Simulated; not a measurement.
# Co2K4F8, PBE +U: a self-consistent calculation at fixed positions

Program: an electronic-structure code (development build), plane waves with its own PAW datasets. The cell is a known structure type with other elements put in, then strained and with its atoms displaced. It was generated, and needn't be a real material.

## Input

Lengths are in Å, energies in eV and positions fractional. Keys for the starting density, mixing and convergence are left out.

```yaml
crystal:
  lattice:
    - [5.845966, -0.003871, 0.012742]
    - [2.926938, -5.988318, -0.010623]
    - [-0.013266, -0.017317, -6.086299]
  atoms:
    - { symbol: Co, position: [0.480841, 0.989707, 0.494969] }
    - { symbol: Co, position: [0.002264, 0.006657, 0.004492] }
    - { symbol: K, position: [0.144471, 0.712768, 0.483539] }
    - { symbol: K, position: [0.356854, 0.274814, 0.992757] }
    - { symbol: K, position: [0.856595, 0.27774, 0.50695] }
    - { symbol: K, position: [0.640758, 0.726977, 0.021168] }
    - { symbol: F, position: [0.668856, 0.667291, 0.438107] }
    - { symbol: F, position: [0.841495, 0.319432, 0.926776] }
    - { symbol: F, position: [0.324072, 0.305728, 0.580476] }
    - { symbol: F, position: [0.164672, 0.6801, 0.06427] }
    - { symbol: F, position: [0.269843, 0.954373, 0.767145] }
    - { symbol: F, position: [0.217708, 0.07171, 0.269978] }
    - { symbol: F, position: [0.723261, 0.046536, 0.255726] }
    - { symbol: F, position: [0.786101, 0.93389, 0.744693] }
kpoints:
  mp_grid: { grid: [4, 3, 3], shift: [0.5, 0.5, 0.5] }
magnetization:
  spin_polarized: false
scf:
  occupations: { method: fermi_dirac }
  lower_state_search: "off"
hamiltonian:
  pseudopotentials: { kind: paw }
  xc: pbe
  hubbard:
    projectors: all-electron-ortho-atomic
    sites: [{ species: Co, l: d, u_eff: 1.83 }]
basis:
  ecutwfc: 420
```

## Result

- Free energy: -22876.6722 eV per cell, -1634.0480 eV per atom (its zero depends on the PAW datasets)
- Energy extrapolated to zero smearing: -22876.5969 eV per cell
- Valence electrons: 126
- k-points at the start of the run: 18
- Spin: not polarised

Electrons near each atom are the smooth valence density's integral over a sphere (radii in Å: Co 1.39, K 1.40, F 0.96). The spheres may overlap, only waves up to 11 Å⁻¹ are summed, and the values aren't ionic charges.

| Atom | Electrons |
|---|---|
| Co 1 | 16.61 |
| Co 2 | 16.52 |
| K 3 | 7.88 |
| K 4 | 7.90 |
| K 5 | 7.92 |
| K 6 | 7.89 |
| F 7 | 6.71 |
| F 8 | 6.70 |
| F 9 | 6.70 |
| F 10 | 6.70 |
| F 11 | 6.70 |
| F 12 | 6.72 |
| F 13 | 6.69 |
| F 14 | 6.67 |

Eigenvalues of the Hubbard occupation matrices (for one spin):

- Co 1 3d: 0.25 0.51 0.99 1.00 1.00
- Co 2 3d: 0.24 0.52 0.99 1.00 1.00

Long-wave Fourier components of the smooth valence density, as its integral over the cell times exp(-iG·r), in electrons:

| h k l | d, Å | Re | Im |
|---|---|---|---|
| 0 0 1 | 6.086 | -0.50 | -0.92 |
| 0 1 0 | 5.986 | 39.1 | -0.47 |
| 1 1 0 | 5.256 | -1.90 | -4.19 |
| 1 0 0 | 5.250 | 1.65 | -2.42 |
| 0 1 1 | 4.280 | 3.22 | -1.20 |
| 0 1 -1 | 4.256 | -2.85 | -0.13 |
| 1 0 -1 | 3.988 | 22.6 | -0.01 |
| 1 1 -1 | 3.981 | 24.2 | 2.29 |
| 1 1 1 | 3.975 | 24.4 | 2.27 |
| 1 0 1 | 3.963 | 23.7 | 1.31 |
| 1 2 0 | 3.298 | -2.66 | -2.28 |
| 1 -1 0 | 3.294 | 1.79 | -0.46 |
| 0 0 2 | 3.043 | 37.6 | 2.00 |
| 0 2 0 | 2.993 | 7.92 | -1.41 |

This state isn't known to be the ground state.
